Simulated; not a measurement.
# Ce2Pd2Si4, r2SCAN: a self-consistent calculation at fixed positions

Program: an electronic-structure code (development build), plane waves with its own PAW datasets. The cell is a known structure type with other elements put in, then strained and with its atoms displaced. It was generated, and needn't be a real material.

## Input

Lengths are in Å, energies in eV and positions fractional. Keys for the starting density, mixing and convergence are left out.

```yaml
crystal:
  lattice:
    - [4.15045, -0.047989, -0.093616]
    - [2.168775, -8.55655, -0.091185]
    - [0.092525, -0.022499, -4.318843]
  atoms:
    - { symbol: Ce, position: [0.119868, 0.788376, 0.73238] }
    - { symbol: Ce, position: [0.872408, 0.230387, 0.256928] }
    - { symbol: Pd, position: [0.312367, 0.369181, 0.710515] }
    - { symbol: Pd, position: [0.635668, 0.637928, 0.277369] }
    - { symbol: Si, position: [0.769947, 0.537881, 0.782474] }
    - { symbol: Si, position: [0.251903, 0.513189, 0.239741] }
    - { symbol: Si, position: [0.497429, 0.086258, 0.774621] }
    - { symbol: Si, position: [0.496183, 0.910205, 0.24313] }
kpoints:
  mp_grid: { grid: [5, 2, 4], shift: [0.0, 0.0, 0.5] }
magnetization:
  spin_polarized: false
scf:
  occupations: { method: fermi_dirac, width: 0.022 }
  lower_state_search: standard
hamiltonian:
  pseudopotentials: { kind: paw }
  xc: r2scan
basis:
  ecutwfc: 500
```

## Result

- Free energy: -29712.2034 eV per cell, -3714.0254 eV per atom (its zero depends on the PAW datasets)
- Energy extrapolated to zero smearing: -29712.1960 eV per cell
- Valence electrons: 76
- k-points at the start of the run: 20
- Spin: not polarised

Electrons near each atom are the smooth valence density's integral over a sphere (radii in Å: Ce 1.40, Pd 1.40, Si 1.40). The spheres may overlap, only waves up to 11 Å⁻¹ are summed, and the values aren't ionic charges.

| Atom | Electrons |
|---|---|
| Ce 1 | 9.35 |
| Ce 2 | 9.26 |
| Pd 3 | 17.67 |
| Pd 4 | 18.01 |
| Si 5 | 3.74 |
| Si 6 | 3.85 |
| Si 7 | 3.31 |
| Si 8 | 3.40 |

Long-wave Fourier components of the smooth valence density, as its integral over the cell times exp(-iG·r), in electrons:

| h k l | d, Å | Re | Im |
|---|---|---|---|
| 0 1 0 | 8.531 | -19.6 | 1.44 |
| 0 0 1 | 4.316 | -6.14 | -0.27 |
| 0 2 0 | 4.265 | -10.8 | 0.49 |
| 1 1 0 | 4.050 | -0.65 | -1.46 |
| 1 0 0 | 4.009 | -8.65 | -2.30 |
| 0 1 1 | 3.866 | 12.6 | 0.76 |
| 0 1 -1 | 3.836 | -5.72 | -0.25 |
| 1 2 0 | 3.387 | 17.7 | 2.90 |
| 1 -1 0 | 3.316 | 16.1 | 4.05 |
| 0 2 1 | 3.048 | -22.2 | 0.00 |
| 1 1 1 | 3.022 | -25.3 | -4.33 |
| 0 2 -1 | 3.019 | 25.1 | -2.66 |
| 1 0 1 | 2.998 | 24.8 | 5.12 |
| 1 1 -1 | 2.889 | 25.5 | 2.47 |

This state isn't known to be the ground state.
